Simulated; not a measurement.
# CsHgCl3, PBE: a self-consistent calculation at fixed positions

Program: an electronic-structure code (development build), plane waves with its own PAW datasets. The cell is strained, with displaced atoms. It was generated, and needn't be a real material.

## Input

Lengths are in Å, energies in eV and positions fractional. Keys for the starting density, mixing and convergence are left out.

```yaml
crystal:
  lattice:
    - [5.379932, 0.06781, 0.013058]
    - [0.06781, 5.420016, 0.00582]
    - [0.013058, 0.00582, 5.314606]
  atoms:
    - { symbol: Cs, position: [0.01554, 0.96656, 0.945271] }
    - { symbol: Hg, position: [0.508615, 0.518319, 0.521823] }
    - { symbol: Cl, position: [0.009624, 0.492238, 0.5051] }
    - { symbol: Cl, position: [0.508521, 0.983678, 0.476183] }
    - { symbol: Cl, position: [0.511873, 0.527832, 0.983931] }
kpoints:
  mp_grid: { grid: [4, 4, 4], shift: [0.5, 0.0, 0.0] }
magnetization:
  spin_polarized: false
scf:
  occupations: { method: fermi_dirac }
  lower_state_search: "off"
hamiltonian:
  pseudopotentials: { kind: paw }
  xc: pbe
basis:
  ecutwfc: 420
```

## Result

- Free energy: -22728.4138 eV per cell, -4545.6828 eV per atom (its zero depends on the PAW datasets)
- Energy extrapolated to zero smearing: -22728.4070 eV per cell
- Valence electrons: 50
- k-points at the start of the run: 32
- Spin: not polarised

Electrons near each atom are the smooth valence density's integral over a sphere (radii in Å: Cs 1.40, Hg 1.40, Cl 1.28). The spheres may overlap, only waves up to 11 Å⁻¹ are summed, and the values aren't ionic charges.

| Atom | Electrons |
|---|---|
| Cs 1 | 6.68 |
| Hg 2 | 18.45 |
| Cl 3 | 6.19 |
| Cl 4 | 6.19 |
| Cl 5 | 6.21 |

Long-wave Fourier components of the smooth valence density, as its integral over the cell times exp(-iG·r), in electrons:

| h k l | d, Å | Re | Im |
|---|---|---|---|
| 0 1 0 | 5.419 | -16.5 | 4.54 |
| 1 0 0 | 5.379 | -16.5 | 0.70 |
| 0 0 1 | 5.315 | -16.6 | 4.25 |
| 1 1 0 | 3.866 | 14.1 | -3.31 |
| 0 1 1 | 3.798 | 13.4 | -2.09 |
| 0 1 -1 | 3.790 | 14.4 | 1.59 |
| 1 0 1 | 3.790 | 13.9 | -0.97 |
| 1 0 -1 | 3.771 | 13.8 | -0.63 |
| 1 -1 0 | 3.770 | 14.1 | 1.25 |
| 1 1 1 | 3.134 | 1.73 | 5.37 |
| 1 1 -1 | 3.119 | 1.19 | -1.90 |
| 1 -1 1 | 3.078 | 1.29 | 1.28 |
| 1 -1 -1 | 3.072 | 0.77 | -5.80 |
| 0 2 0 | 2.709 | 21.9 | -1.75 |

This state isn't known to be the ground state.
